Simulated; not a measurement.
# P10La2, a composed functional: a self-consistent calculation at fixed positions

Program: an electronic-structure code (development build), plane waves with its own PAW datasets. The cell is a slab in vacuum. It was generated, and needn't be a real material.

## Input

Lengths are in Å, energies in eV and positions fractional. Keys for the starting density, mixing and convergence are left out.

```yaml
crystal:
  lattice:
    - [5.618372, 0.0, 0.0]
    - [-1.312579, 4.718101, 0.0]
    - [0.0, 0.0, 25.36306218]
  atoms:
    - { symbol: P, position: [0.589995, 0.244019, 0.46707531] }
    - { symbol: P, position: [0.445837, 0.79389, 0.66486697] }
    - { symbol: La, position: [0.130155, 0.459959, 0.46831992] }
    - { symbol: La, position: [0.882876, 0.523459, 0.66252698] }
    - { symbol: P, position: [0.894639, 0.779266, 0.38501956] }
    - { symbol: P, position: [0.095144, 0.188856, 0.58100822] }
    - { symbol: P, position: [0.118035, 0.215936, 0.35982102] }
    - { symbol: P, position: [0.896893, 0.788412, 0.54599846] }
    - { symbol: P, position: [0.537384, 0.892164, 0.41067296] }
    - { symbol: P, position: [0.445327, 0.104185, 0.5963377] }
    - { symbol: P, position: [0.452488, 0.116339, 0.33513304] }
    - { symbol: P, position: [0.538849, 0.859309, 0.52997919] }
kpoints:
  mp_grid: { grid: [4, 4, 1], shift: [0.0, 0.0, 0.0] }
magnetization:
  spin_polarized: false
scf:
  occupations: { method: fermi_dirac }
  lower_state_search: "off"
hamiltonian:
  pseudopotentials: { kind: paw }
  xc: { exchange: rpw86, correlation: lyp }
efield:
  axis: 3
  dipole_correction: true
basis:
  ecutwfc: 420
```

## Result

- Free energy: -20304.0332 eV per cell, -1692.0028 eV per atom (its zero depends on the PAW datasets)
- Energy extrapolated to zero smearing: -20303.9850 eV per cell
- Valence electrons: 72
- k-points at the start of the run: 10
- Spin: not polarised

Electrons near each atom are the smooth valence density's integral over a sphere (radii in Å: P 1.39, La 1.40). The spheres may overlap, only waves up to 11 Å⁻¹ are summed, and the values aren't ionic charges.

| Atom | Electrons |
|---|---|
| P 1 | 4.64 |
| P 2 | 4.41 |
| La 3 | 8.21 |
| La 4 | 8.09 |
| P 5 | 4.43 |
| P 6 | 4.81 |
| P 7 | 4.58 |
| P 8 | 4.79 |
| P 9 | 4.73 |
| P 10 | 4.81 |
| P 11 | 4.40 |
| P 12 | 4.78 |

Long-wave Fourier components of the smooth valence density, as its integral over the cell times exp(-iG·r), in electrons:

| h k l | d, Å | Re | Im |
|---|---|---|---|
| 0 0 1 | 25.363 | -55.0 | 3.88 |
| 0 0 2 | 12.681 | 18.8 | -2.53 |
| 0 0 3 | 8.454 | 7.99 | -2.69 |
| 0 0 4 | 6.341 | -11.0 | 5.85 |
| 1 0 0 | 5.413 | 1.61 | -0.49 |
| 1 0 1 | 5.294 | -5.22 | 2.75 |
| 1 0 -1 | 5.294 | 2.25 | -0.65 |
| 0 0 5 | 5.073 | -0.41 | -3.79 |
| 1 0 2 | 4.978 | 4.41 | -3.46 |
| 1 0 -2 | 4.978 | -2.75 | -0.69 |
| 0 1 0 | 4.718 | 0.54 | -0.12 |
| 0 1 1 | 4.638 | -5.21 | -4.67 |
| 0 1 -1 | 4.638 | 3.95 | 5.60 |
| 1 0 3 | 4.559 | 0.35 | 1.81 |

This state isn't known to be the ground state.
